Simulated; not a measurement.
# S2Cu2O4Se, PBEsol: a self-consistent calculation at fixed positions

Program: an electronic-structure code (development build), plane waves with its own PAW datasets. The cell is a crystal's, with a point defect. It was generated, and needn't be a real material.

## Input

Lengths are in Å, energies in eV and positions fractional. Keys for the starting density, mixing and convergence are left out.

```yaml
crystal:
  lattice:
    - [3.710285, 0.058964, 0.059986]
    - [0.058964, 3.641455, -0.100969]
    - [0.127648, -0.214856, 8.086233]
  atoms:
    - { symbol: S, position: [0.256432, 0.23601, 0.660605] }
    - { symbol: S, position: [0.706844, 0.769901, 0.329537] }
    - { symbol: Cu, position: [0.272765, 0.716919, 0.498256] }
    - { symbol: Cu, position: [0.768349, 0.316666, 0.497749] }
    - { symbol: O, position: [0.265493, 0.231247, 0.176077] }
    - { symbol: O, position: [0.674839, 0.737479, 0.857706] }
    - { symbol: O, position: [0.296821, 0.753614, 0.992918] }
    - { symbol: O, position: [0.734314, 0.273204, 0.004122] }
    - { symbol: Se, position: [0.269652, 0.246706, 0.929194] }
kpoints:
  mp_grid: { grid: [5, 5, 3], shift: [0.5, 0.5, 0.5] }
magnetization:
  spin_polarized: false
scf:
  occupations: { method: fermi_dirac, width: 0.0994 }
  lower_state_search: "off"
hamiltonian:
  pseudopotentials: { kind: paw }
  xc: pbesol
basis:
  ecutwfc: 420
```

## Result

- Free energy: -22599.4745 eV per cell, -2511.0527 eV per atom (its zero depends on the PAW datasets)
- Energy extrapolated to zero smearing: -22599.3745 eV per cell
- Valence electrons: 90
- k-points at the start of the run: 38
- Spin: not polarised

Electrons near each atom are the smooth valence density's integral over a sphere (radii in Å: S 1.32, Cu 1.40, O 0.95, Se 1.40). The spheres may overlap, only waves up to 11 Å⁻¹ are summed, and the values aren't ionic charges.

| Atom | Electrons |
|---|---|
| S 1 | 5.66 |
| S 2 | 5.32 |
| Cu 3 | 19.17 |
| Cu 4 | 19.02 |
| O 5 | 5.37 |
| O 6 | 5.35 |
| O 7 | 5.57 |
| O 8 | 5.54 |
| Se 9 | 16.09 |

Long-wave Fourier components of the smooth valence density, as its integral over the cell times exp(-iG·r), in electrons:

| h k l | d, Å | Re | Im |
|---|---|---|---|
| 0 0 1 | 8.074 | -10.6 | 5.13 |
| 0 0 2 | 4.037 | 42.2 | 11.1 |
| 1 0 0 | 3.707 | -7.51 | -12.1 |
| 0 1 0 | 3.636 | -9.06 | -10.8 |
| 1 0 1 | 3.413 | -0.61 | -10.6 |
| 0 1 -1 | 3.386 | 6.69 | -9.68 |
| 1 0 -1 | 3.327 | -6.46 | -7.82 |
| 0 1 1 | 3.249 | 10.4 | -10.7 |
| 0 1 -2 | 2.779 | -5.70 | -3.36 |
| 1 0 2 | 2.777 | -4.09 | -7.31 |
| 0 0 3 | 2.691 | -20.7 | 11.5 |
| 1 0 -2 | 2.686 | 0.47 | -1.53 |
| 1 1 0 | 2.640 | 12.1 | -9.02 |
| 0 1 2 | 2.631 | -12.4 | -4.51 |

This state isn't known to be the ground state.
